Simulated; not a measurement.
# Na2N2O6, r2SCAN: a self-consistent calculation at fixed positions

Program: an electronic-structure code (development build), plane waves with its own PAW datasets. The cell is strained, with displaced atoms. It was generated, and needn't be a real material.

## Input

Lengths are in Å, energies in eV and positions fractional. Keys for the starting density, mixing and convergence are left out.

```yaml
crystal:
  lattice:
    - [5.186826, 0.128557, 0.100572]
    - [-2.48208, 4.384607, -0.045691]
    - [-2.444181, 1.424599, 5.764195]
  atoms:
    - { symbol: Na, position: [0.003969, 0.037922, 0.996495] }
    - { symbol: Na, position: [0.511173, 0.499432, 0.525607] }
    - { symbol: "N", position: [0.244873, 0.760228, 0.739026] }
    - { symbol: "N", position: [0.747687, 0.238224, 0.261893] }
    - { symbol: O, position: [0.498252, 0.759618, 0.749079] }
    - { symbol: O, position: [0.244355, 0.983746, 0.751452] }
    - { symbol: O, position: [0.030071, 0.540735, 0.743386] }
    - { symbol: O, position: [0.505902, 0.247464, 0.260173] }
    - { symbol: O, position: [0.728241, 0.015686, 0.232208] }
    - { symbol: O, position: [0.947782, 0.456643, 0.246196] }
kpoints:
  mp_grid: { grid: [4, 4, 3], shift: [0.5, 0.0, 0.0] }
magnetization:
  spin_polarized: false
scf:
  occupations: { method: fermi_dirac }
  lower_state_search: "off"
hamiltonian:
  pseudopotentials: { kind: paw }
  xc: r2scan
basis:
  ecutwfc: 500
```

## Result

- Free energy: -7150.3033 eV per cell, -715.0303 eV per atom (its zero depends on the PAW datasets)
- Energy extrapolated to zero smearing: -7150.3033 eV per cell
- Valence electrons: 64
- k-points at the start of the run: 24
- Spin: not polarised

Electrons near each atom are the smooth valence density's integral over a sphere (radii in Å: Na 1.40, N 1.02, O 0.95). The spheres may overlap, only waves up to 11 Å⁻¹ are summed, and the values aren't ionic charges.

| Atom | Electrons |
|---|---|
| Na 1 | 8.23 |
| Na 2 | 8.25 |
| N 3 | 7.46 |
| N 4 | 7.74 |
| O 5 | 5.95 |
| O 6 | 6.26 |
| O 7 | 6.30 |
| O 8 | 6.01 |
| O 9 | 6.27 |
| O 10 | 6.40 |

Long-wave Fourier components of the smooth valence density, as its integral over the cell times exp(-iG·r), in electrons:

| h k l | d, Å | Re | Im |
|---|---|---|---|
| 0 0 1 | 5.810 | -0.32 | 1.44 |
| 1 0 0 | 4.463 | -1.01 | 1.16 |
| 0 1 0 | 4.306 | 1.04 | -1.87 |
| 1 -1 -1 | 4.217 | 0.03 | 0.85 |
| 1 0 -1 | 3.995 | -5.11 | -0.34 |
| 1 -1 0 | 3.966 | -4.75 | 0.12 |
| 0 1 1 | 3.961 | -5.74 | -2.34 |
| 1 0 1 | 3.211 | 31.5 | 0.02 |
| 0 1 -1 | 3.111 | 32.0 | -0.65 |
| 1 -1 -2 | 3.041 | 28.0 | 2.87 |
| 0 0 2 | 2.905 | -19.1 | -2.73 |
| 1 -1 1 | 2.772 | 0.71 | 4.37 |
| 0 1 2 | 2.744 | 0.64 | 0.48 |
| 1 0 -2 | 2.728 | 0.56 | -1.66 |

This state isn't known to be the ground state.
